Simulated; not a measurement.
# Na2, PBE: a self-consistent calculation at fixed positions

Program: an electronic-structure code (development build), plane waves with its own PAW datasets. The system is an isolated atom, molecule or cluster in a periodic box.

## Input

Lengths are in Å, energies in eV and positions fractional. Keys for the starting density, mixing and convergence are left out.

```yaml
crystal:
  lattice:
    - [13.30572, 0.0, 0.0]
    - [0.0, 10.80695, 0.0]
    - [0.0, 0.0, 12.037549]
  atoms:
    - { symbol: Na, position: [0.11713, 0.564276, 0.723603] }
    - { symbol: Na, position: [0.9203, 0.495272, 0.950951] }
kpoints:
  mp_grid: { grid: [1, 1, 1], shift: [0.0, 0.0, 0.0] }
magnetization:
  spin_polarized: false
scf:
  occupations: { method: cold, width: 0.074 }
  lower_state_search: "off"
hamiltonian:
  pseudopotentials: { kind: paw }
  xc: pbe
basis:
  ecutwfc: 420
```

## Result

- Free energy: -2971.2611 eV per cell, -1485.6306 eV per atom (its zero depends on the PAW datasets)
- Energy extrapolated to zero smearing: -2971.2611 eV per cell
- Valence electrons: 18
- k-points at the start of the run: 1
- Spin: not polarised

Electrons near each atom are the smooth valence density's integral over a sphere (radii in Å: Na 1.40). The spheres may overlap, only waves up to 11 Å⁻¹ are summed, and the values aren't ionic charges.

| Atom | Electrons |
|---|---|
| Na 1 | 8.16 |
| Na 2 | 8.16 |

Long-wave Fourier components of the smooth valence density, as its integral over the cell times exp(-iG·r), in electrons:

| h k l | d, Å | Re | Im |
|---|---|---|---|
| 1 0 0 | 13.306 | 14.3 | -1.69 |
| 0 0 1 | 12.037 | 6.92 | 11.3 |
| 0 1 0 | 10.807 | -16.6 | 3.13 |
| 1 0 1 | 8.927 | 10.4 | 13.3 |
| 1 0 -1 | 8.927 | 1.82 | -3.97 |
| 1 1 0 | 8.389 | -10.9 | 3.43 |
| 1 -1 0 | 8.389 | -15.5 | -1.08 |
| 0 1 1 | 8.042 | -9.91 | -10.9 |
| 0 1 -1 | 8.042 | -3.60 | 9.52 |
| 1 1 1 | 6.882 | -12.3 | -10.7 |
| 1 1 -1 | 6.882 | -0.17 | 0.69 |
| 1 -1 1 | 6.882 | -7.20 | -13.9 |
| 1 -1 -1 | 6.882 | -4.29 | 6.04 |
| 2 0 0 | 6.653 | 5.43 | -1.30 |

This state isn't known to be the ground state.
